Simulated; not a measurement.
# Yb4In2Ge4, PBE: a self-consistent calculation at fixed positions

Program: an electronic-structure code (development build), plane waves with its own PAW datasets. The cell matches entry 4000654 of the Crystallography Open Database, at 1.005 times its volume per atom.

## Input

Lengths are in Å, energies in eV and positions fractional. Keys for the starting density, mixing and convergence are left out.

```yaml
crystal:
  lattice:
    - [7.211511, 0.0, 0.0]
    - [0.0, 7.211511, 0.0]
    - [0.0, 0.0, 4.310377]
  atoms:
    - { symbol: Yb, position: [0.17477, 0.67477, 0.5] }
    - { symbol: Yb, position: [0.32523, 0.17477, 0.5] }
    - { symbol: Yb, position: [0.82523, 0.32523, 0.5] }
    - { symbol: Yb, position: [0.67477, 0.82523, 0.5] }
    - { symbol: In, position: [0.0, 0.0, 0.0] }
    - { symbol: In, position: [0.5, 0.5, 0.0] }
    - { symbol: Ge, position: [0.377, 0.877, 0.0] }
    - { symbol: Ge, position: [0.123, 0.377, 0.0] }
    - { symbol: Ge, position: [0.623, 0.123, 0.0] }
    - { symbol: Ge, position: [0.877, 0.623, 0.0] }
kpoints:
  mp_grid: { grid: [3, 3, 4], shift: [0.0, 0.0, 0.0] }
magnetization:
  spin_polarized: false
scf:
  occupations: { method: fermi_dirac }
  lower_state_search: "off"
hamiltonian:
  pseudopotentials: { kind: paw }
  xc: pbe
basis:
  ecutwfc: 420
```

## Result

- Free energy: -83561.6773 eV per cell, -8356.1677 eV per atom (its zero depends on the PAW datasets)
- Energy extrapolated to zero smearing: -83561.4531 eV per cell
- Valence electrons: 178
- k-points at the start of the run: 9
- Spin: not polarised

Electrons near each atom are the smooth valence density's integral over a sphere (radii in Å: Yb 1.40, In 1.40, Ge 1.40). The spheres may overlap, only waves up to 11 Å⁻¹ are summed, and the values aren't ionic charges.

| Atom | Electrons |
|---|---|
| Yb 1 | 22.08 |
| Yb 2 | 22.08 |
| Yb 3 | 22.08 |
| Yb 4 | 22.08 |
| In 5 | 11.41 |
| In 6 | 11.41 |
| Ge 7 | 13.06 |
| Ge 8 | 13.06 |
| Ge 9 | 13.06 |
| Ge 10 | 13.06 |

Long-wave Fourier components of the smooth valence density, as its integral over the cell times exp(-iG·r), in electrons:

| h k l | d, Å | Re | Im |
|---|---|---|---|
| 1 1 0 | 5.099 | -20.9 | 0.00 |
| 1 -1 0 | 5.099 | -20.9 | 0.00 |
| 0 0 1 | 4.310 | -12.7 | 0.00 |
| 0 2 0 | 3.606 | -23.8 | 0.00 |
| 2 0 0 | 3.606 | -23.8 | 0.00 |
| 1 1 1 | 3.292 | 9.75 | 0.00 |
| 1 1 -1 | 3.292 | 9.75 | 0.00 |
| 1 -1 1 | 3.292 | 9.75 | 0.00 |
| 1 -1 -1 | 3.292 | 9.75 | 0.00 |
| 1 2 0 | 3.225 | -21.0 | 0.00 |
| 1 -2 0 | 3.225 | 21.0 | 0.00 |
| 2 1 0 | 3.225 | 21.0 | 0.00 |
| 2 -1 0 | 3.225 | -21.0 | 0.00 |
| 0 2 1 | 2.766 | 51.4 | 0.00 |

This state isn't known to be the ground state.
